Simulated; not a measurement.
# Ga2Ru2Sr, LDA +U: a self-consistent calculation at fixed positions

Program: an electronic-structure code (development build), plane waves with its own PAW datasets. The cell is a known structure type with other elements put in, then strained and with its atoms displaced. It was generated, and needn't be a real material.

## Input

Lengths are in Å, energies in eV and positions fractional. Keys for the starting density, mixing and convergence are left out.

```yaml
crystal:
  lattice:
    - [0.023577, 4.244426, 0.040515]
    - [4.347677, 0.023577, 0.071505]
    - [2.103694, 2.087578, -4.835393]
  atoms:
    - { symbol: Ga, position: [0.39338, 0.35113, 0.230923] }
    - { symbol: Ga, position: [0.621812, 0.619459, 0.755732] }
    - { symbol: Ru, position: [0.767278, 0.239413, 0.496681] }
    - { symbol: Ru, position: [0.252413, 0.757953, 0.51002] }
    - { symbol: Sr, position: [0.999547, 0.991322, 0.993434] }
kpoints:
  mp_grid: { grid: [5, 5, 4], shift: [0.5, 0.5, 0.0] }
magnetization:
  spin_polarized: false
scf:
  occupations: { method: fermi_dirac }
  lower_state_search: "off"
hamiltonian:
  pseudopotentials: { kind: paw }
  xc: lda
  hubbard:
    projectors: all-electron-ortho-atomic
    sites: [{ species: Ru, l: d, u_eff: 2.19 }]
basis:
  ecutwfc: 420
```

## Result

- Free energy: -22371.5304 eV per cell, -4474.3061 eV per atom (its zero depends on the PAW datasets)
- Energy extrapolated to zero smearing: -22371.4547 eV per cell
- Valence electrons: 68
- k-points at the start of the run: 51
- Spin: not polarised

Electrons near each atom are the smooth valence density's integral over a sphere (radii in Å: Ga 1.40, Ru 1.40, Sr 1.40). The spheres may overlap, only waves up to 11 Å⁻¹ are summed, and the values aren't ionic charges.

| Atom | Electrons |
|---|---|
| Ga 1 | 12.51 |
| Ga 2 | 12.60 |
| Ru 3 | 15.27 |
| Ru 4 | 15.27 |
| Sr 5 | 8.15 |

Eigenvalues of the Hubbard occupation matrices (for one spin):

- Ru 3 4d: 0.69 0.76 0.79 0.80 0.82
- Ru 4 4d: 0.69 0.76 0.78 0.80 0.83

Long-wave Fourier components of the smooth valence density, as its integral over the cell times exp(-iG·r), in electrons:

| h k l | d, Å | Re | Im |
|---|---|---|---|
| 0 0 1 | 4.889 | -17.5 | 0.93 |
| 0 1 0 | 4.021 | -6.20 | -0.93 |
| 0 1 1 | 3.923 | -12.6 | -1.59 |
| 1 0 0 | 3.920 | -8.35 | 0.69 |
| 1 0 1 | 3.866 | -8.75 | 0.36 |
| 1 1 1 | 3.052 | 3.34 | 3.55 |
| 1 -1 0 | 3.020 | 3.23 | -1.42 |
| 0 1 -1 | 2.650 | 15.3 | 0.64 |
| 1 1 0 | 2.633 | 21.0 | -0.69 |
| 1 0 -1 | 2.609 | 12.3 | -0.97 |
| 1 -1 1 | 2.581 | 19.5 | -1.47 |
| 0 1 2 | 2.567 | 14.8 | 2.00 |
| 1 0 2 | 2.562 | 13.7 | 0.76 |
| 1 -1 -1 | 2.558 | 23.2 | -1.75 |

This state isn't known to be the ground state.
